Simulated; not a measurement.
# Ni2F4, PBEsol +U: a self-consistent calculation at fixed positions

Program: an electronic-structure code (development build), plane waves with its own PAW datasets. The cell is a known structure type with other elements put in, at an estimated volume. It was generated, and needn't be a real material.

## Input

Lengths are in Å, energies in eV and positions fractional. Keys for the starting density, mixing and convergence are left out.

```yaml
crystal:
  lattice:
    - [4.62660598, 0.0, 0.0]
    - [0.0, 4.62660598, 0.0]
    - [0.0, 0.0, 3.0413072]
  atoms:
    - { symbol: Ni, position: [0.0, 0.0, 0.0], spin: 2.0 }
    - { symbol: Ni, position: [0.5, 0.5, 0.5], spin: -2.0 }
    - { symbol: F, position: [0.304, 0.304, 0.0] }
    - { symbol: F, position: [0.696, 0.696, 0.0] }
    - { symbol: F, position: [0.804, 0.196, 0.5] }
    - { symbol: F, position: [0.196, 0.804, 0.5] }
kpoints:
  mp_grid: { grid: [4, 4, 6], shift: [0.5, 0.5, 0.5] }
magnetization:
  spin_polarized: true
scf:
  occupations: { method: gaussian, width: 0.048 }
hamiltonian:
  pseudopotentials: { kind: paw }
  xc: pbesol
  hubbard:
    projectors: all-electron-ortho-atomic
    sites: [{ species: Ni, l: d, u_eff: 3.46 }]
basis:
  ecutwfc: 420
```

## Result

- Free energy: -14809.3293 eV per cell, -2468.2215 eV per atom (its zero depends on the PAW datasets)
- Energy extrapolated to zero smearing: -14809.3293 eV per cell
- Valence electrons: 64
- k-points at the start of the run: 18
- Spin: collinear
- Total spin moment of the cell: about 0.0 μB

Electrons near each atom are the smooth valence density's integral over a sphere (radii in Å: Ni 1.38, F 0.96). The spheres may overlap, only waves up to 11 Å⁻¹ are summed, and the values aren't ionic charges. The spin moments are the program's own, from other spheres that don't overlap.

| Atom | Electrons | Spin moment, μB |
|---|---|---|
| Ni 1 | 17.72 | 1.69 |
| Ni 2 | 17.72 | -1.69 |
| F 3 | 6.73 | -0.04 |
| F 4 | 6.73 | -0.04 |
| F 5 | 6.73 | 0.04 |
| F 6 | 6.73 | 0.04 |

Long-wave Fourier components of the smooth valence density, as its integral over the cell times exp(-iG·r), in electrons:

| h k l | d, Å | Re | Im |
|---|---|---|---|
| 1 1 0 | 3.272 | 30.3 | 0.00 |
| 1 -1 0 | 3.272 | 30.3 | 0.00 |
| 0 1 1 | 2.541 | 18.1 | 0.00 |
| 0 1 -1 | 2.541 | 18.1 | 0.00 |
| 1 0 1 | 2.541 | 18.1 | 0.00 |
| 1 0 -1 | 2.541 | 18.1 | 0.00 |
| 0 2 0 | 2.313 | 9.12 | 0.00 |
| 2 0 0 | 2.313 | 9.12 | 0.00 |
| 1 1 1 | 2.228 | -15.7 | 0.00 |
| 1 1 -1 | 2.228 | -15.7 | 0.00 |
| 1 -1 1 | 2.228 | 15.7 | 0.00 |
| 1 -1 -1 | 2.228 | 15.7 | 0.00 |
| 1 2 0 | 2.069 | 9.75 | 0.00 |
| 1 -2 0 | 2.069 | -9.75 | 0.00 |

This state isn't known to be the ground state.
